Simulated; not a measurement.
# InF6K2Na, r2SCAN: a self-consistent calculation at fixed positions

Program: an electronic-structure code (development build), plane waves with its own PAW datasets. The cell is a known structure type with other elements put in, at an estimated volume. It was generated, and needn't be a real material.

## Input

Lengths are in Å, energies in eV and positions fractional. Keys for the starting density, mixing and convergence are left out.

```yaml
crystal:
  lattice:
    - [0.0, 4.26324, 4.26324]
    - [4.26324, 0.0, 4.26324]
    - [4.26324, 4.26324, 0.0]
  atoms:
    - { symbol: In, position: [0.0, 0.0, 0.0] }
    - { symbol: F, position: [0.7707, 0.2293, 0.2293] }
    - { symbol: F, position: [0.2293, 0.7707, 0.2293] }
    - { symbol: F, position: [0.2293, 0.7707, 0.7707] }
    - { symbol: F, position: [0.7707, 0.2293, 0.7707] }
    - { symbol: F, position: [0.2293, 0.2293, 0.7707] }
    - { symbol: F, position: [0.7707, 0.7707, 0.2293] }
    - { symbol: K, position: [0.25, 0.25, 0.25] }
    - { symbol: K, position: [0.75, 0.75, 0.75] }
    - { symbol: Na, position: [0.5, 0.5, 0.5] }
kpoints:
  mp_grid: { grid: [4, 4, 4], shift: [0.0, 0.0, 0.0] }
magnetization:
  spin_polarized: false
scf:
  occupations: { method: fermi_dirac }
  lower_state_search: "off"
hamiltonian:
  pseudopotentials: { kind: paw }
  xc: r2scan
basis:
  ecutwfc: 500
```

## Result

- Free energy: -15055.6498 eV per cell, -1505.5650 eV per atom (its zero depends on the PAW datasets)
- Energy extrapolated to zero smearing: -15055.6498 eV per cell
- Valence electrons: 82
- k-points at the start of the run: 8
- Spin: not polarised

Electrons near each atom are the smooth valence density's integral over a sphere (radii in Å: In 1.40, F 0.96, K 1.40, Na 1.40). The spheres may overlap, only waves up to 11 Å⁻¹ are summed, and the values aren't ionic charges.

| Atom | Electrons |
|---|---|
| In 1 | 12.48 |
| F 2 | 6.79 |
| F 3 | 6.79 |
| F 4 | 6.79 |
| F 5 | 6.79 |
| F 6 | 6.79 |
| F 7 | 6.79 |
| K 8 | 7.79 |
| K 9 | 7.79 |
| Na 10 | 8.38 |

Long-wave Fourier components of the smooth valence density, as its integral over the cell times exp(-iG·r), in electrons:

| h k l | d, Å | Re | Im |
|---|---|---|---|
| 0 0 1 | 4.923 | 7.38 | 0.00 |
| 0 1 0 | 4.923 | 7.38 | 0.00 |
| 1 0 0 | 4.923 | 7.38 | 0.00 |
| 1 1 1 | 4.923 | 7.38 | 0.00 |
| 0 1 1 | 4.263 | 17.2 | 0.00 |
| 1 0 1 | 4.263 | 17.2 | 0.00 |
| 1 1 0 | 4.263 | 17.2 | 0.00 |
| 0 1 -1 | 3.015 | 14.0 | 0.00 |
| 1 0 -1 | 3.015 | 14.0 | 0.00 |
| 1 1 2 | 3.015 | 14.0 | 0.00 |
| 1 -1 0 | 3.015 | 14.0 | 0.00 |
| 1 2 1 | 3.015 | 14.0 | 0.00 |
| 2 1 1 | 3.015 | 14.0 | 0.00 |
| 0 1 2 | 2.571 | -0.87 | 0.00 |

This state isn't known to be the ground state.
